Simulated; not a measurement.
# Sb4Br4Se4, PBEsol: a self-consistent calculation at fixed positions

Program: an electronic-structure code (development build), plane waves with its own PAW datasets. The cell is a known structure type with other elements put in, then strained and with its atoms displaced. It was generated, and needn't be a real material.

## Input

Lengths are in Å, energies in eV and positions fractional. Keys for the starting density, mixing and convergence are left out.

```yaml
crystal:
  lattice:
    - [8.162082, 0.045489, -0.047576]
    - [0.053915, 9.80769, 0.054638]
    - [-0.022866, 0.022156, 3.967248]
  atoms:
    - { symbol: Sb, position: [0.112903, 0.138803, 0.271201] }
    - { symbol: Sb, position: [0.877767, 0.876826, 0.724063] }
    - { symbol: Sb, position: [0.606259, 0.376195, 0.267821] }
    - { symbol: Sb, position: [0.375756, 0.625623, 0.715767] }
    - { symbol: Br, position: [0.514267, 0.829148, 0.258815] }
    - { symbol: Br, position: [0.495908, 0.163581, 0.742778] }
    - { symbol: Br, position: [0.008812, 0.677806, 0.24121] }
    - { symbol: Br, position: [0.971372, 0.324321, 0.742736] }
    - { symbol: Se, position: [0.837943, 0.038146, 0.237519] }
    - { symbol: Se, position: [0.154022, 0.958385, 0.752339] }
    - { symbol: Se, position: [0.33128, 0.448329, 0.24722] }
    - { symbol: Se, position: [0.655646, 0.549104, 0.756975] }
kpoints:
  mp_grid: { grid: [3, 2, 5], shift: [0.5, 0.0, 0.5] }
magnetization:
  spin_polarized: false
scf:
  occupations: { method: cold, width: 0.0482 }
  lower_state_search: "off"
hamiltonian:
  pseudopotentials: { kind: paw }
  xc: pbesol
basis:
  ecutwfc: 420
```

## Result

- Free energy: -58278.2946 eV per cell, -4856.5246 eV per atom (its zero depends on the PAW datasets)
- Energy extrapolated to zero smearing: -58278.2946 eV per cell
- Valence electrons: 152
- k-points at the start of the run: 16
- Spin: not polarised

Electrons near each atom are the smooth valence density's integral over a sphere (radii in Å: Sb 1.40, Br 1.40, Se 1.40). The spheres may overlap, only waves up to 11 Å⁻¹ are summed, and the values aren't ionic charges.

| Atom | Electrons |
|---|---|
| Sb 1 | 13.06 |
| Sb 2 | 13.19 |
| Sb 3 | 13.15 |
| Sb 4 | 13.09 |
| Br 5 | 5.99 |
| Br 6 | 6.00 |
| Br 7 | 6.03 |
| Br 8 | 6.03 |
| Se 9 | 15.24 |
| Se 10 | 15.18 |
| Se 11 | 15.23 |
| Se 12 | 15.20 |

Long-wave Fourier components of the smooth valence density, as its integral over the cell times exp(-iG·r), in electrons:

| h k l | d, Å | Re | Im |
|---|---|---|---|
| 0 1 0 | 9.807 | 0.46 | -0.53 |
| 1 0 0 | 8.161 | 0.35 | 0.39 |
| 1 1 0 | 6.308 | 43.7 | 2.27 |
| 1 -1 0 | 6.239 | 46.9 | 2.75 |
| 0 2 0 | 4.903 | 32.7 | 0.89 |
| 1 2 0 | 4.224 | -7.80 | 1.33 |
| 1 -2 0 | 4.183 | 6.30 | 1.35 |
| 2 0 0 | 4.081 | -0.08 | -0.56 |
| 0 0 1 | 3.967 | -5.05 | -0.20 |
| 2 1 0 | 3.783 | -13.7 | -0.92 |
| 2 -1 0 | 3.753 | 15.4 | 2.01 |
| 0 1 1 | 3.692 | -28.4 | 0.30 |
| 0 1 -1 | 3.663 | 29.2 | -1.55 |
| 1 0 -1 | 3.584 | 1.90 | 1.33 |

This state isn't known to be the ground state.
